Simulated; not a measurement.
# V4Cl4O4, PBE: a self-consistent calculation at fixed positions

Program: an electronic-structure code (development build), plane waves with its own PAW datasets. The cell is a slab in vacuum. It was generated, and needn't be a real material.

## Input

Lengths are in Å, energies in eV and positions fractional. Keys for the starting density, mixing and convergence are left out.

```yaml
crystal:
  lattice:
    - [3.928898, 0.0, 0.0]
    - [-0.443566, 8.395891, 0.0]
    - [0.0, 0.0, 15.667043]
  atoms:
    - { symbol: V, position: [0.008582, 0.984136, 0.168414] }
    - { symbol: V, position: [0.974387, 0.840786, 0.353861] }
    - { symbol: V, position: [0.493141, 0.86951, 0.021625] }
    - { symbol: V, position: [0.478869, 0.719133, 0.223143] }
    - { symbol: Cl, position: [0.015506, 0.240492, 0.114015] }
    - { symbol: Cl, position: [0.006251, 0.104061, 0.297241] }
    - { symbol: Cl, position: [0.48978, 0.6071, 0.079752] }
    - { symbol: Cl, position: [0.489061, 0.470347, 0.262637] }
    - { symbol: O, position: [0.022291, 0.933693, 0.04161] }
    - { symbol: O, position: [0.015676, 0.785346, 0.234404] }
    - { symbol: O, position: [0.486666, 0.941223, 0.153672] }
    - { symbol: O, position: [0.494157, 0.798828, 0.343743] }
kpoints:
  mp_grid: { grid: [5, 2, 1], shift: [0.5, 0.5, 0.0] }
magnetization:
  spin_polarized: false
scf:
  occupations: { method: fermi_dirac }
  lower_state_search: "off"
hamiltonian:
  pseudopotentials: { kind: paw }
  xc: pbe
basis:
  ecutwfc: 420
```

## Result

- Free energy: -18242.0050 eV per cell, -1520.1671 eV per atom (its zero depends on the PAW datasets)
- Energy extrapolated to zero smearing: -18241.6091 eV per cell
- Valence electrons: 104
- k-points at the start of the run: 5
- Spin: not polarised

Electrons near each atom are the smooth valence density's integral over a sphere (radii in Å: V 1.40, Cl 1.28, O 0.95). The spheres may overlap, only waves up to 11 Å⁻¹ are summed, and the values aren't ionic charges.

| Atom | Electrons |
|---|---|
| V 1 | 12.75 |
| V 2 | 12.42 |
| V 3 | 12.02 |
| V 4 | 12.60 |
| Cl 5 | 6.19 |
| Cl 6 | 6.27 |
| Cl 7 | 6.21 |
| Cl 8 | 6.23 |
| O 9 | 5.62 |
| O 10 | 5.77 |
| O 11 | 5.68 |
| O 12 | 5.67 |

Long-wave Fourier components of the smooth valence density, as its integral over the cell times exp(-iG·r), in electrons:

| h k l | d, Å | Re | Im |
|---|---|---|---|
| 0 0 1 | 15.667 | 28.3 | -74.0 |
| 0 1 0 | 8.396 | 32.0 | 39.7 |
| 0 0 2 | 7.833 | -21.3 | -17.2 |
| 0 1 1 | 7.400 | 38.6 | -13.3 |
| 0 1 -1 | 7.400 | -15.1 | 24.9 |
| 0 1 2 | 5.728 | -1.53 | -12.6 |
| 0 1 -2 | 5.728 | 5.77 | -0.59 |
| 0 0 3 | 5.222 | 9.46 | -1.08 |
| 0 1 3 | 4.434 | 0.99 | 3.83 |
| 0 1 -3 | 4.434 | 6.56 | 21.3 |
| 0 2 0 | 4.198 | -3.85 | 21.4 |
| 0 2 1 | 4.055 | 18.5 | 10.4 |
| 0 2 -1 | 4.055 | -0.83 | 0.50 |
| 1 0 0 | 3.923 | -0.09 | -3.77 |

This state isn't known to be the ground state.
